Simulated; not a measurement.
# Mn4Y2CaSb2O6, PBE: a self-consistent calculation at fixed positions

Program: an electronic-structure code (development build), plane waves with its own PAW datasets. The cell is a stack of two films. It was generated, and needn't be a real material.

## Input

Lengths are in Å, energies in eV and positions fractional. Keys for the starting density, mixing and convergence are left out.

```yaml
crystal:
  lattice:
    - [5.376183, -0.009151, -0.020562]
    - [-2.680165, -4.633882, 0.037189]
    - [-0.039544, -0.059756, 10.226478]
  atoms:
    - { symbol: Mn, position: [0.479591, 0.280803, 0.066957] }
    - { symbol: Mn, position: [0.988429, 0.246999, 0.07314] }
    - { symbol: Mn, position: [0.994495, 0.789594, 0.069927] }
    - { symbol: Mn, position: [0.822993, 0.419534, 0.28665] }
    - { symbol: "Y", position: [0.50146, 0.794694, 0.248685] }
    - { symbol: "Y", position: [0.133429, 0.102991, 0.353125] }
    - { symbol: Ca, position: [0.141121, 0.52279, 0.871969] }
    - { symbol: Sb, position: [0.773912, 0.855376, 0.633711] }
    - { symbol: Sb, position: [0.447622, 0.166129, 0.640807] }
    - { symbol: O, position: [0.145972, 0.873527, 0.534275] }
    - { symbol: O, position: [0.523964, 0.543218, 0.547494] }
    - { symbol: O, position: [0.74084, 0.137249, 0.538713] }
    - { symbol: O, position: [0.744449, 0.518189, 0.746671] }
    - { symbol: O, position: [0.130129, 0.14751, 0.755345] }
    - { symbol: O, position: [0.511784, 0.905584, 0.749651] }
kpoints:
  mp_grid: { grid: [4, 4, 2], shift: [0.0, 0.5, 0.5] }
magnetization:
  spin_polarized: false
scf:
  occupations: { method: fermi_dirac, width: 0.0344 }
  lower_state_search: "off"
hamiltonian:
  pseudopotentials: { kind: paw }
  xc: pbe
basis:
  ecutwfc: 420
```

## Result

- Free energy: -41472.9817 eV per cell, -2764.8654 eV per atom (its zero depends on the PAW datasets)
- Energy extrapolated to zero smearing: -41472.9376 eV per cell
- Valence electrons: 158
- k-points at the start of the run: 16
- Spin: not polarised

Electrons near each atom are the smooth valence density's integral over a sphere (radii in Å: Mn 1.40, Y 1.40, Ca 1.40, Sb 1.40, O 0.95). The spheres may overlap, only waves up to 11 Å⁻¹ are summed, and the values aren't ionic charges.

| Atom | Electrons |
|---|---|
| Mn 1 | 14.17 |
| Mn 2 | 14.44 |
| Mn 3 | 14.26 |
| Mn 4 | 14.22 |
| Y 5 | 8.87 |
| Y 6 | 8.97 |
| Ca 7 | 8.62 |
| Sb 8 | 14.26 |
| Sb 9 | 13.97 |
| O 10 | 5.73 |
| O 11 | 5.86 |
| O 12 | 5.82 |
| O 13 | 5.69 |
| O 14 | 5.66 |
| O 15 | 5.81 |

Long-wave Fourier components of the smooth valence density, as its integral over the cell times exp(-iG·r), in electrons:

| h k l | d, Å | Re | Im |
|---|---|---|---|
| 0 0 1 | 10.226 | 1.24 | -0.72 |
| 0 0 2 | 5.113 | -3.40 | -40.4 |
| 1 0 0 | 4.658 | 7.34 | 11.0 |
| 1 -1 0 | 4.644 | 6.30 | -16.2 |
| 0 1 0 | 4.638 | 7.72 | -15.5 |
| 1 -1 -1 | 4.249 | -1.54 | -6.96 |
| 0 1 1 | 4.243 | -22.0 | 2.36 |
| 1 0 -1 | 4.241 | 14.9 | 3.63 |
| 1 0 1 | 4.238 | 20.3 | -24.3 |
| 1 -1 1 | 4.209 | -7.51 | 7.50 |
| 0 1 -1 | 4.206 | -7.56 | -17.5 |
| 1 -1 -2 | 3.459 | 22.7 | 8.71 |
| 0 1 2 | 3.455 | 1.27 | -21.7 |
| 1 0 -2 | 3.445 | -3.84 | -18.9 |

This state isn't known to be the ground state.
